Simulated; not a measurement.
# Ir2BaTe9, LDA: a self-consistent calculation at fixed positions

Program: an electronic-structure code (development build), plane waves with its own PAW datasets. The cell is a known structure type with other elements put in, at an estimated volume. It was generated, and needn't be a real material.

## Input

Lengths are in Å, energies in eV and positions fractional. Keys for the starting density, mixing and convergence are left out.

```yaml
crystal:
  lattice:
    - [4.732362, 8.196689, 0.0]
    - [-4.732362, 8.196689, 0.0]
    - [0.0, 0.0, 4.563692]
  atoms:
    - { symbol: Ir, position: [0.6667, 0.6666, 0.0] }
    - { symbol: Ir, position: [0.3334, 0.3333, 0.0] }
    - { symbol: Ba, position: [0.0, 0.0, 0.0] }
    - { symbol: Te, position: [0.41409, 0.79296, 0.5] }
    - { symbol: Te, position: [0.20704, 0.20705, 0.5] }
    - { symbol: Te, position: [0.79295, 0.41409, 0.5] }
    - { symbol: Te, position: [0.58591, 0.20704, 0.5] }
    - { symbol: Te, position: [0.79296, 0.79295, 0.5] }
    - { symbol: Te, position: [0.20705, 0.58591, 0.5] }
    - { symbol: Te, position: [0.0, 0.5, 0.0] }
    - { symbol: Te, position: [0.5, 0.5, 0.0] }
    - { symbol: Te, position: [0.5, 0.0, 0.0] }
kpoints:
  mp_grid: { grid: [3, 3, 4], shift: [0.0, 0.0, 0.5] }
magnetization:
  spin_polarized: false
scf:
  occupations: { method: fermi_dirac, width: 0.0572 }
  lower_state_search: "off"
hamiltonian:
  pseudopotentials: { kind: paw }
  xc: lda
basis:
  ecutwfc: 420
```

## Result

- Free energy: -90547.0360 eV per cell, -7545.5863 eV per atom (its zero depends on the PAW datasets)
- Energy extrapolated to zero smearing: -90546.9693 eV per cell
- Valence electrons: 188
- k-points at the start of the run: 8
- Spin: not polarised

Electrons near each atom are the smooth valence density's integral over a sphere (radii in Å: Ir 1.40, Ba 1.40, Te 1.40). The spheres may overlap, only waves up to 11 Å⁻¹ are summed, and the values aren't ionic charges.

| Atom | Electrons |
|---|---|
| Ir 1 | 15.85 |
| Ir 2 | 15.85 |
| Ba 3 | 7.27 |
| Te 4 | 13.95 |
| Te 5 | 13.95 |
| Te 6 | 13.95 |
| Te 7 | 13.95 |
| Te 8 | 13.95 |
| Te 9 | 13.95 |
| Te 10 | 14.04 |
| Te 11 | 14.04 |
| Te 12 | 14.04 |

Long-wave Fourier components of the smooth valence density, as its integral over the cell times exp(-iG·r), in electrons:

| h k l | d, Å | Re | Im |
|---|---|---|---|
| 0 1 0 | 8.197 | -31.7 | 0.00 |
| 1 0 0 | 8.197 | -31.7 | 0.00 |
| 1 1 0 | 8.197 | -31.7 | 0.00 |
| 1 -1 0 | 4.732 | 9.28 | -0.02 |
| 1 2 0 | 4.732 | 9.28 | 0.01 |
| 2 1 0 | 4.732 | 9.28 | -0.01 |
| 0 0 1 | 4.564 | -4.60 | 0.00 |
| 0 2 0 | 4.098 | -1.54 | -0.01 |
| 2 0 0 | 4.098 | -1.54 | 0.01 |
| 2 2 0 | 4.098 | -1.55 | 0.00 |
| 0 1 1 | 3.987 | -11.4 | 0.00 |
| 0 1 -1 | 3.987 | -11.4 | 0.00 |
| 1 0 1 | 3.987 | -11.4 | 0.00 |
| 1 0 -1 | 3.987 | -11.4 | 0.00 |

This state isn't known to be the ground state.
